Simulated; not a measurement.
# O6Cu2Ag2, r2SCAN with spin-orbit coupling: a self-consistent calculation at fixed positions

Program: an electronic-structure code (development build), plane waves with its own PAW datasets. The cell is a known structure type with other elements put in, then strained and with its atoms displaced. It was generated, and needn't be a real material.

## Input

Lengths are in Å, energies in eV and positions fractional. Keys for the starting density, mixing and convergence are left out.

```yaml
crystal:
  lattice:
    - [4.984116, -0.007211, -0.008397]
    - [-2.498303, 4.317767, 0.006444]
    - [-0.003834, -2.873635, 4.744608]
  atoms:
    - { symbol: O, position: [0.531768, 0.459161, 0.770639] }
    - { symbol: O, position: [0.308899, 0.84575, 0.772484] }
    - { symbol: O, position: [0.944788, 0.243989, 0.771915] }
    - { symbol: O, position: [0.449258, 0.504978, 0.223278] }
    - { symbol: O, position: [0.700283, 0.178472, 0.22015] }
    - { symbol: O, position: [0.075305, 0.764874, 0.218334] }
    - { symbol: Cu, position: [0.338342, 0.670503, 0.007408] }
    - { symbol: Cu, position: [0.675188, 0.338199, 0.981144] }
    - { symbol: Ag, position: [0.123084, 0.26788, 0.392684] }
    - { symbol: Ag, position: [0.852621, 0.706348, 0.606493] }
kpoints:
  mp_grid: { grid: [5, 5, 4], shift: [0.5, 0.5, 0.0] }
magnetization:
  noncollinear: true
  spin_orbit: true
scf:
  occupations: { method: methfessel_paxton, width: 0.066 }
hamiltonian:
  pseudopotentials: { kind: paw_fr }
  xc: r2scan
total_charge: 1
basis:
  ecutwfc: 500
```

## Result

- Free energy: -31859.9037 eV per cell, -3185.9904 eV per atom (its zero depends on the PAW datasets)
- Energy extrapolated to zero smearing: -31859.9036 eV per cell
- Valence electrons: 111
- k-points at the start of the run: 51
- Spin: spinor wavefunctions, with every site's spin moment under 0.01 μB

Electrons near each atom are the smooth valence density's integral over a sphere (radii in Å: O 0.95, Cu 1.40, Ag 1.40). The spheres may overlap, only waves up to 11 Å⁻¹ are summed, and the values aren't ionic charges.

| Atom | Electrons |
|---|---|
| O 1 | 5.64 |
| O 2 | 5.57 |
| O 3 | 5.58 |
| O 4 | 5.57 |
| O 5 | 5.60 |
| O 6 | 5.58 |
| Cu 7 | 19.92 |
| Cu 8 | 20.13 |
| Ag 9 | 18.11 |
| Ag 10 | 18.10 |

Long-wave Fourier components of the smooth valence density, as its integral over the cell times exp(-iG·r), in electrons:

| h k l | d, Å | Re | Im |
|---|---|---|---|
| 0 0 1 | 4.746 | 13.6 | 1.26 |
| 1 -1 0 | 4.139 | -2.16 | -0.70 |
| 0 1 -1 | 4.128 | 0.96 | 2.28 |
| 1 0 0 | 4.123 | -0.01 | 1.07 |
| 0 1 0 | 3.691 | -25.0 | -1.46 |
| 1 0 -1 | 3.691 | -17.4 | 0.94 |
| 1 -1 1 | 3.688 | -17.3 | -0.38 |
| 1 -1 -1 | 2.752 | -36.2 | 0.56 |
| 0 1 -2 | 2.744 | -38.0 | 1.02 |
| 1 0 1 | 2.741 | -36.2 | -1.97 |
| 1 -2 1 | 2.494 | 36.5 | -0.72 |
| 2 -1 0 | 2.492 | 37.4 | 0.53 |
| 1 1 -1 | 2.488 | 36.2 | 1.95 |
| 1 0 -2 | 2.379 | -18.5 | 0.93 |

A later search on this cell and these settings reached a state 4.9 meV per atom lower, so the state above isn't the ground state.
